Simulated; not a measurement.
# BaS2CoO5, PBE: a self-consistent calculation at fixed positions

Program: an electronic-structure code (development build), plane waves with its own PAW datasets. The cell is a known structure type with other elements put in, then strained and with its atoms displaced. It was generated, and needn't be a real material.

## Input

Lengths are in Å, energies in eV and positions fractional. Keys for the starting density, mixing and convergence are left out.

```yaml
crystal:
  lattice:
    - [0.01857, 5.685649, 0.045932]
    - [3.629444, 0.012018, 0.002239]
    - [1.820583, 2.803375, -5.597822]
  atoms:
    - { symbol: Ba, position: [0.995135, 0.987734, 0.014313] }
    - { symbol: S, position: [0.742946, 0.203876, 0.589194] }
    - { symbol: S, position: [0.283413, 0.839578, 0.404178] }
    - { symbol: Co, position: [0.51937, 0.471758, 0.00373] }
    - { symbol: O, position: [0.505566, 0.017112, 0.994164] }
    - { symbol: O, position: [0.124316, 0.33531, 0.299074] }
    - { symbol: O, position: [0.585597, 0.354711, 0.294371] }
    - { symbol: O, position: [0.877345, 0.67073, 0.681813] }
    - { symbol: O, position: [0.41565, 0.687913, 0.687223] }
kpoints:
  mp_grid: { grid: [4, 5, 3], shift: [0.5, 0.0, 0.5] }
magnetization:
  spin_polarized: false
scf:
  occupations: { method: fermi_dirac }
  lower_state_search: "off"
hamiltonian:
  pseudopotentials: { kind: paw }
  xc: pbe
basis:
  ecutwfc: 420
```

## Result

- Free energy: -15707.3257 eV per cell, -1745.2584 eV per atom (its zero depends on the PAW datasets)
- Energy extrapolated to zero smearing: -15707.2268 eV per cell
- Valence electrons: 69
- k-points at the start of the run: 30
- Spin: not polarised

Electrons near each atom are the smooth valence density's integral over a sphere (radii in Å: Ba 1.40, S 1.32, Co 1.39, O 0.95). The spheres may overlap, only waves up to 11 Å⁻¹ are summed, and the values aren't ionic charges.

| Atom | Electrons |
|---|---|
| Ba 1 | 7.37 |
| S 2 | 4.94 |
| S 3 | 4.91 |
| Co 4 | 17.58 |
| O 5 | 5.72 |
| O 6 | 5.50 |
| O 7 | 5.47 |
| O 8 | 5.48 |
| O 9 | 5.42 |

Long-wave Fourier components of the smooth valence density, as its integral over the cell times exp(-iG·r), in electrons:

| h k l | d, Å | Re | Im |
|---|---|---|---|
| 0 0 1 | 5.621 | 12.6 | -1.38 |
| 1 0 0 | 5.107 | -16.6 | 2.30 |
| 1 0 1 | 5.041 | -19.0 | 1.90 |
| 0 1 0 | 3.455 | -11.1 | -2.19 |
| 0 1 1 | 3.453 | -15.4 | -2.27 |
| 1 0 -1 | 3.152 | -8.39 | 1.56 |
| 1 0 2 | 3.106 | -6.42 | 1.59 |
| 1 1 1 | 3.068 | 9.13 | 1.84 |
| 1 -1 0 | 3.050 | 8.43 | -4.43 |
| 2 0 1 | 2.842 | 6.62 | -4.82 |
| 0 0 2 | 2.811 | 8.19 | -2.27 |
| 1 1 0 | 2.704 | 13.1 | 0.03 |
| 1 -1 -1 | 2.690 | 13.3 | -2.19 |
| 1 1 2 | 2.682 | 12.7 | 0.50 |

This state isn't known to be the ground state.
